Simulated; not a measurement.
# KGe2Zn2, RPBE: a self-consistent calculation at fixed positions

Program: an electronic-structure code (development build), plane waves with its own PAW datasets. The cell is a known structure type with other elements put in, at an estimated volume. It was generated, and needn't be a real material.

## Input

Lengths are in Å, energies in eV and positions fractional. Keys for the starting density, mixing and convergence are left out.

```yaml
crystal:
  lattice:
    - [0.0, 4.329719, 0.0]
    - [4.329719, 0.0, 0.0]
    - [2.164859, 2.164859, -5.521341]
  atoms:
    - { symbol: K, position: [0.0, 0.0, 0.0] }
    - { symbol: Ge, position: [0.391, 0.391, 0.218] }
    - { symbol: Ge, position: [0.609, 0.609, 0.782] }
    - { symbol: Zn, position: [0.75, 0.25, 0.5] }
    - { symbol: Zn, position: [0.25, 0.75, 0.5] }
kpoints:
  mp_grid: { grid: [5, 5, 3], shift: [0.0, 0.0, 0.5] }
magnetization:
  spin_polarized: false
scf:
  occupations: { method: cold, width: 0.0932 }
  lower_state_search: "off"
hamiltonian:
  pseudopotentials: { kind: paw }
  xc: rpbe
basis:
  ecutwfc: 420
```

## Result

- Free energy: -16792.4997 eV per cell, -3358.4999 eV per atom (its zero depends on the PAW datasets)
- Energy extrapolated to zero smearing: -16792.4997 eV per cell
- Valence electrons: 61
- k-points at the start of the run: 24
- Spin: not polarised

Electrons near each atom are the smooth valence density's integral over a sphere (radii in Å: K 1.40, Ge 1.40, Zn 1.40). The spheres may overlap, only waves up to 11 Å⁻¹ are summed, and the values aren't ionic charges.

| Atom | Electrons |
|---|---|
| K 1 | 7.89 |
| Ge 2 | 13.01 |
| Ge 3 | 13.01 |
| Zn 4 | 11.16 |
| Zn 5 | 11.16 |

Long-wave Fourier components of the smooth valence density, as its integral over the cell times exp(-iG·r), in electrons:

| h k l | d, Å | Re | Im |
|---|---|---|---|
| 0 0 1 | 5.521 | -8.98 | 0.00 |
| 0 1 0 | 4.031 | -11.0 | 0.00 |
| 0 1 1 | 4.031 | -11.0 | 0.00 |
| 1 0 0 | 4.031 | -11.0 | 0.00 |
| 1 0 1 | 4.031 | -11.0 | 0.00 |
| 1 1 1 | 3.062 | 7.62 | 0.00 |
| 1 -1 0 | 3.062 | 7.60 | 0.00 |
| 0 1 2 | 2.804 | 13.4 | 0.00 |
| 0 1 -1 | 2.804 | 13.4 | 0.00 |
| 1 0 2 | 2.804 | 13.4 | 0.00 |
| 1 0 -1 | 2.804 | 13.4 | 0.00 |
| 0 0 2 | 2.761 | 3.62 | 0.00 |
| 1 1 0 | 2.678 | 23.8 | 0.00 |
| 1 1 2 | 2.678 | 23.8 | 0.00 |

This state isn't known to be the ground state.
